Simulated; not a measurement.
# GdB6, PBE +U: a self-consistent calculation at fixed positions

Program: an electronic-structure code (development build), plane waves with its own PAW datasets. The cell matches entry 1009053 of the Crystallography Open Database, at 1.026 times its volume per atom.

## Input

Lengths are in Å, energies in eV and positions fractional. Keys for the starting density, mixing and convergence are left out.

```yaml
crystal:
  lattice:
    - [4.14682197, 0.0, 0.0]
    - [0.0, 4.14682197, 0.0]
    - [0.0, 0.0, 4.14682197]
  atoms:
    - { symbol: Gd, position: [0.0, 0.0, 0.0] }
    - { symbol: B, position: [0.207, 0.5, 0.5] }
    - { symbol: B, position: [0.5, 0.207, 0.5] }
    - { symbol: B, position: [0.793, 0.5, 0.5] }
    - { symbol: B, position: [0.5, 0.793, 0.5] }
    - { symbol: B, position: [0.5, 0.5, 0.207] }
    - { symbol: B, position: [0.5, 0.5, 0.793] }
kpoints:
  mp_grid: { grid: [4, 4, 4], shift: [0.0, 0.0, 0.0] }
magnetization:
  spin_polarized: true
scf:
  occupations: { method: fermi_dirac }
hamiltonian:
  pseudopotentials: { kind: paw }
  xc: pbe
  hubbard:
    projectors: all-electron-ortho-atomic
    sites: [{ species: Gd, l: f, u_eff: 6.91 }]
basis:
  ecutwfc: 420
```

## Result

- Free energy: -10270.2623 eV per cell, -1467.1803 eV per atom (its zero depends on the PAW datasets)
- Energy extrapolated to zero smearing: -10270.2442 eV per cell
- Valence electrons: 36
- k-points at the start of the run: 10
- Spin: collinear
- Total spin moment of the cell: about 7.2 μB

Electrons near each atom are the smooth valence density's integral over a sphere (radii in Å: Gd 1.40, B 1.15). The spheres may overlap, only waves up to 11 Å⁻¹ are summed, and the values aren't ionic charges. The spin moments are the program's own, from other spheres that don't overlap.

| Atom | Electrons | Spin moment, μB |
|---|---|---|
| Gd 1 | 15.54 | 7.07 |
| B 2 | 3.65 | 0.00 |
| B 3 | 3.65 | 0.00 |
| B 4 | 3.65 | 0.00 |
| B 5 | 3.65 | 0.00 |
| B 6 | 3.65 | 0.00 |
| B 7 | 3.65 | 0.00 |

Eigenvalues of the Hubbard occupation matrices (spin up; spin down):

- Gd 1 4f: 1.00 1.00 1.00 1.00 1.00 1.00 1.00; 0.00 0.00 0.00 0.01 0.01 0.01 0.01

Long-wave Fourier components of the smooth valence density, as its integral over the cell times exp(-iG·r), in electrons:

| h k l | d, Å | Re | Im |
|---|---|---|---|
| 0 0 1 | 4.147 | 5.84 | 0.00 |
| 0 1 0 | 4.147 | 5.84 | 0.00 |
| 1 0 0 | 4.147 | 5.84 | 0.00 |
| 0 1 1 | 2.932 | 11.4 | 0.00 |
| 0 1 -1 | 2.932 | 11.4 | 0.00 |
| 1 0 1 | 2.932 | 11.4 | 0.00 |
| 1 0 -1 | 2.932 | 11.4 | 0.00 |
| 1 1 0 | 2.932 | 11.4 | 0.00 |
| 1 -1 0 | 2.932 | 11.4 | 0.00 |
| 1 1 1 | 2.394 | 9.78 | 0.00 |
| 1 1 -1 | 2.394 | 9.78 | 0.00 |
| 1 -1 1 | 2.394 | 9.78 | 0.00 |
| 1 -1 -1 | 2.394 | 9.78 | 0.00 |
| 0 0 2 | 2.073 | 8.30 | 0.00 |

This state isn't known to be the ground state.
